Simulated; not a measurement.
# GaCo2Be, a composed functional: a self-consistent calculation at fixed positions

Program: an electronic-structure code (development build), plane waves with its own PAW datasets. The cell is a known structure type with other elements put in, then strained and with its atoms displaced. It was generated, and needn't be a real material.

## Input

Lengths are in Å, energies in eV and positions fractional. Keys for the starting density, mixing and convergence are left out.

```yaml
crystal:
  lattice:
    - [-0.010183, 2.88669, 2.853843]
    - [2.831351, 0.063854, 2.779806]
    - [2.898746, 2.880048, -0.003541]
  atoms:
    - { symbol: Ga, position: [0.52578, 0.477635, 0.48634] }
    - { symbol: Co, position: [0.249012, 0.292746, 0.239787] }
    - { symbol: Co, position: [0.781875, 0.803726, 0.696141] }
    - { symbol: Be, position: [0.908689, 0.96549, 0.062284] }
kpoints:
  mp_grid: { grid: [3, 3, 3], shift: [0, 0, 0] }
magnetization:
  spin_polarized: false
scf:
  occupations: { method: fermi_dirac }
hamiltonian:
  pseudopotentials: { kind: paw }
  xc: { exchange: pbesol, correlation: pbesol, exx: { coeff: 0.28 } }
basis:
  ecutwfc: 420
```

## Result

The hybrid ran on the mesh above. Its free energy and density were then corrected to a 5×6×5 mesh, by adding the change that a PBEsol run showed between the two meshes.

- Free energy: -14049.7171 eV per cell, -3512.4293 eV per atom (its zero depends on the PAW datasets)
- Valence electrons: 49
- k-points at the start of the run: 14
- Spin: not polarised

Electrons near each atom are the smooth valence density's integral over a sphere (radii in Å: Ga 1.40, Co 1.39, Be 1.31). The spheres may overlap, only waves up to 11 Å⁻¹ are summed, and the values aren't ionic charges.

| Atom | Electrons |
|---|---|
| Ga 1 | 12.53 |
| Co 2 | 16.86 |
| Co 3 | 16.95 |
| Be 4 | 2.13 |

Long-wave Fourier components of the smooth valence density, as its integral over the cell times exp(-iG·r), in electrons:

| h k l | d, Å | Re | Im |
|---|---|---|---|
| 1 0 0 | 3.322 | -6.12 | 1.68 |
| 0 0 1 | 3.310 | -12.5 | -1.84 |
| 1 1 1 | 3.305 | -8.91 | -0.33 |
| 0 1 0 | 3.208 | -7.79 | -1.43 |
| 0 1 1 | 2.869 | -15.4 | 4.45 |
| 1 0 1 | 2.850 | -15.2 | -3.19 |
| 1 1 0 | 2.817 | -13.3 | 9.73 |
| 1 1 2 | 2.043 | 26.3 | 1.10 |
| 1 0 -1 | 2.038 | 24.8 | -7.24 |
| 2 1 1 | 2.030 | 25.4 | -6.25 |
| 1 -1 0 | 2.002 | 25.3 | 1.84 |
| 1 2 1 | 1.983 | 23.3 | -7.70 |
| 0 1 -1 | 1.979 | 23.2 | -8.61 |
| 0 1 2 | 1.745 | -1.98 | -1.51 |

This state isn't known to be the ground state.
